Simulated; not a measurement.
# PdS, PBE +U: a self-consistent calculation at fixed positions

Program: an electronic-structure code (development build), plane waves with its own PAW datasets. The cell is a known structure type with other elements put in, at an estimated volume. It was generated, and needn't be a real material.

## Input

Lengths are in Å, energies in eV and positions fractional. Keys for the starting density, mixing and convergence are left out.

```yaml
crystal:
  lattice:
    - [0.0, 2.70635816, 2.70635816]
    - [2.70635816, 0.0, 2.70635816]
    - [2.70635816, 2.70635816, 0.0]
  atoms:
    - { symbol: Pd, position: [0.0, 0.0, 0.0], spin: 2.0 }
    - { symbol: S, position: [0.5, 0.5, 0.5] }
kpoints:
  mp_grid: { grid: [6, 6, 6], shift: [0.0, 0.0, 0.0] }
magnetization:
  spin_polarized: true
scf:
  occupations: { method: fermi_dirac, width: 0.0121 }
hamiltonian:
  pseudopotentials: { kind: paw }
  xc: pbe
  hubbard:
    projectors: all-electron-ortho-atomic
    sites: [{ species: Pd, l: d, u_eff: 2.42 }]
basis:
  ecutwfc: 420
```

## Result

- Free energy: -7873.9319 eV per cell, -3936.9660 eV per atom (its zero depends on the PAW datasets)
- Energy extrapolated to zero smearing: -7873.9314 eV per cell
- Valence electrons: 24
- k-points at the start of the run: 16
- Spin: collinear, with every site's spin moment under 0.01 μB

Electrons near each atom are the smooth valence density's integral over a sphere (radii in Å: Pd 1.40, S 1.32). The spheres may overlap, only waves up to 11 Å⁻¹ are summed, and the values aren't ionic charges.

| Atom | Electrons |
|---|---|
| Pd 1 | 17.00 |
| S 2 | 5.07 |

Eigenvalues of the Hubbard occupation matrices (spin up; spin down):

- Pd 1 4d: 0.80 0.80 0.99 0.99 0.99; 0.80 0.80 0.99 0.99 0.99

Long-wave Fourier components of the smooth valence density, as its integral over the cell times exp(-iG·r), in electrons:

| h k l | d, Å | Re | Im |
|---|---|---|---|
| 0 0 1 | 3.125 | 9.28 | 0.00 |
| 0 1 0 | 3.125 | 9.28 | 0.00 |
| 1 0 0 | 3.125 | 9.28 | 0.00 |
| 1 1 1 | 3.125 | 9.28 | 0.00 |
| 0 1 1 | 2.706 | 12.7 | 0.00 |
| 1 0 1 | 2.706 | 12.7 | 0.00 |
| 1 1 0 | 2.706 | 12.7 | 0.00 |
| 1 2 1 | 1.914 | 7.58 | 0.00 |
| 2 1 1 | 1.914 | 7.58 | 0.00 |
| 0 1 -1 | 1.914 | 7.58 | 0.00 |
| 1 0 -1 | 1.914 | 7.58 | 0.00 |
| 1 1 2 | 1.914 | 7.58 | 0.00 |
| 1 -1 0 | 1.914 | 7.58 | 0.00 |
| 0 1 2 | 1.632 | 5.01 | 0.00 |

This state isn't known to be the ground state.
